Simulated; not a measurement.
# Cu2Ga2I4, r2SCAN with spin-orbit coupling: a self-consistent calculation at fixed positions

Program: an electronic-structure code (development build), plane waves with its own PAW datasets. The cell is a known structure type with other elements put in, at an estimated volume. It was generated, and needn't be a real material.

## Input

Lengths are in Å, energies in eV and positions fractional. Keys for the starting density, mixing and convergence are left out.

```yaml
crystal:
  lattice:
    - [0.0, 6.351844, 0.0]
    - [6.351844, 0.0, 0.0]
    - [3.175922, 3.175922, -6.231908]
  atoms:
    - { symbol: Cu, position: [0.0, 0.0, 0.0] }
    - { symbol: Cu, position: [0.75, 0.25, 0.5] }
    - { symbol: Ga, position: [0.5, 0.5, 0.0] }
    - { symbol: Ga, position: [0.25, 0.75, 0.5] }
    - { symbol: I, position: [0.375, 0.37562, 0.75] }
    - { symbol: I, position: [0.62438, 0.125, 0.25] }
    - { symbol: I, position: [0.875, 0.87438, 0.75] }
    - { symbol: I, position: [0.12562, 0.625, 0.25] }
kpoints:
  mp_grid: { grid: [3, 3, 3], shift: [0.0, 0.0, 0.5] }
magnetization:
  noncollinear: true
  spin_orbit: true
scf:
  occupations: { method: fermi_dirac, width: 0.0426 }
hamiltonian:
  pseudopotentials: { kind: paw_fr }
  xc: r2scan
basis:
  ecutwfc: 500
```

## Result

- Free energy: -50897.1184 eV per cell, -6362.1398 eV per atom (its zero depends on the PAW datasets)
- Energy extrapolated to zero smearing: -50897.1184 eV per cell
- Valence electrons: 132
- k-points at the start of the run: 6
- Spin: spinor wavefunctions, with every site's spin moment under 0.01 μB

Electrons near each atom are the smooth valence density's integral over a sphere (radii in Å: Cu 1.40, Ga 1.40, I 1.40). The spheres may overlap, only waves up to 11 Å⁻¹ are summed, and the values aren't ionic charges.

| Atom | Electrons |
|---|---|
| Cu 1 | 18.23 |
| Cu 2 | 18.23 |
| Ga 3 | 11.99 |
| Ga 4 | 11.99 |
| I 5 | 15.15 |
| I 6 | 15.15 |
| I 7 | 15.15 |
| I 8 | 15.15 |

Long-wave Fourier components of the smooth valence density, as its integral over the cell times exp(-iG·r), in electrons:

| h k l | d, Å | Re | Im |
|---|---|---|---|
| 0 1 0 | 5.659 | 5.91 | -5.91 |
| 0 1 1 | 5.659 | 5.91 | 5.91 |
| 1 0 0 | 5.659 | 5.91 | 5.91 |
| 1 0 1 | 5.659 | 5.91 | -5.91 |
| 1 1 0 | 3.644 | 51.3 | 46.9 |
| 1 -1 1 | 3.644 | 51.3 | 46.9 |
| 1 -1 -1 | 3.644 | 51.3 | -46.9 |
| 1 1 2 | 3.644 | 51.3 | -46.9 |
| 0 1 2 | 3.477 | 5.70 | -5.70 |
| 0 1 -1 | 3.477 | 5.70 | 5.70 |
| 1 0 2 | 3.477 | 5.70 | 5.70 |
| 1 0 -1 | 3.477 | 5.70 | -5.70 |
| 0 2 1 | 3.176 | 6.33 | 0.00 |
| 2 0 1 | 3.176 | 6.33 | 0.00 |

This state isn't known to be the ground state.
